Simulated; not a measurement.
# SnMnNi2, PBE: a self-consistent calculation at fixed positions

Program: an electronic-structure code (development build), plane waves with its own PAW datasets. The cell matches entry 1537755 of the Crystallography Open Database, at 1.011 times its volume per atom.

## Input

Lengths are in Å, energies in eV and positions fractional. Keys for the starting density, mixing and convergence are left out.

```yaml
crystal:
  lattice:
    - [0.0, 3.04063, 3.04063]
    - [3.04063, 0.0, 3.04063]
    - [3.04063, 3.04063, 0.0]
  atoms:
    - { symbol: Sn, position: [0.5, 0.5, 0.5] }
    - { symbol: Mn, position: [0.0, 0.0, 0.0] }
    - { symbol: Ni, position: [0.25, 0.25, 0.25] }
    - { symbol: Ni, position: [0.75, 0.75, 0.75] }
kpoints:
  mp_grid: { grid: [5, 5, 5], shift: [0.0, 0.0, 0.0] }
magnetization:
  spin_polarized: false
scf:
  occupations: { method: fermi_dirac }
  lower_state_search: "off"
hamiltonian:
  pseudopotentials: { kind: paw }
  xc: pbe
basis:
  ecutwfc: 420
```

## Result

- Free energy: -21601.7510 eV per cell, -5400.4377 eV per atom (its zero depends on the PAW datasets)
- Energy extrapolated to zero smearing: -21601.5937 eV per cell
- Valence electrons: 65
- k-points at the start of the run: 10
- Spin: not polarised

Electrons near each atom are the smooth valence density's integral over a sphere (radii in Å: Sn 1.40, Mn 1.40, Ni 1.38). The spheres may overlap, only waves up to 11 Å⁻¹ are summed, and the values aren't ionic charges.

| Atom | Electrons |
|---|---|
| Sn 1 | 12.53 |
| Mn 2 | 14.47 |
| Ni 3 | 17.71 |
| Ni 4 | 17.71 |

Long-wave Fourier components of the smooth valence density, as its integral over the cell times exp(-iG·r), in electrons:

| h k l | d, Å | Re | Im |
|---|---|---|---|
| 0 0 1 | 3.511 | 2.15 | 0.00 |
| 0 1 0 | 3.511 | 2.15 | 0.00 |
| 1 0 0 | 3.511 | 2.15 | 0.00 |
| 1 1 1 | 3.511 | 2.15 | 0.00 |
| 0 1 1 | 3.041 | -8.72 | 0.00 |
| 1 0 1 | 3.041 | -8.72 | 0.00 |
| 1 1 0 | 3.041 | -8.72 | 0.00 |
| 0 1 -1 | 2.150 | 35.9 | 0.00 |
| 1 0 -1 | 2.150 | 35.9 | 0.00 |
| 1 1 2 | 2.150 | 35.9 | 0.00 |
| 1 2 1 | 2.150 | 35.9 | 0.00 |
| 1 -1 0 | 2.150 | 35.9 | 0.00 |
| 2 1 1 | 2.150 | 35.9 | 0.00 |
| 0 1 2 | 1.834 | 2.19 | 0.00 |

This state isn't known to be the ground state.
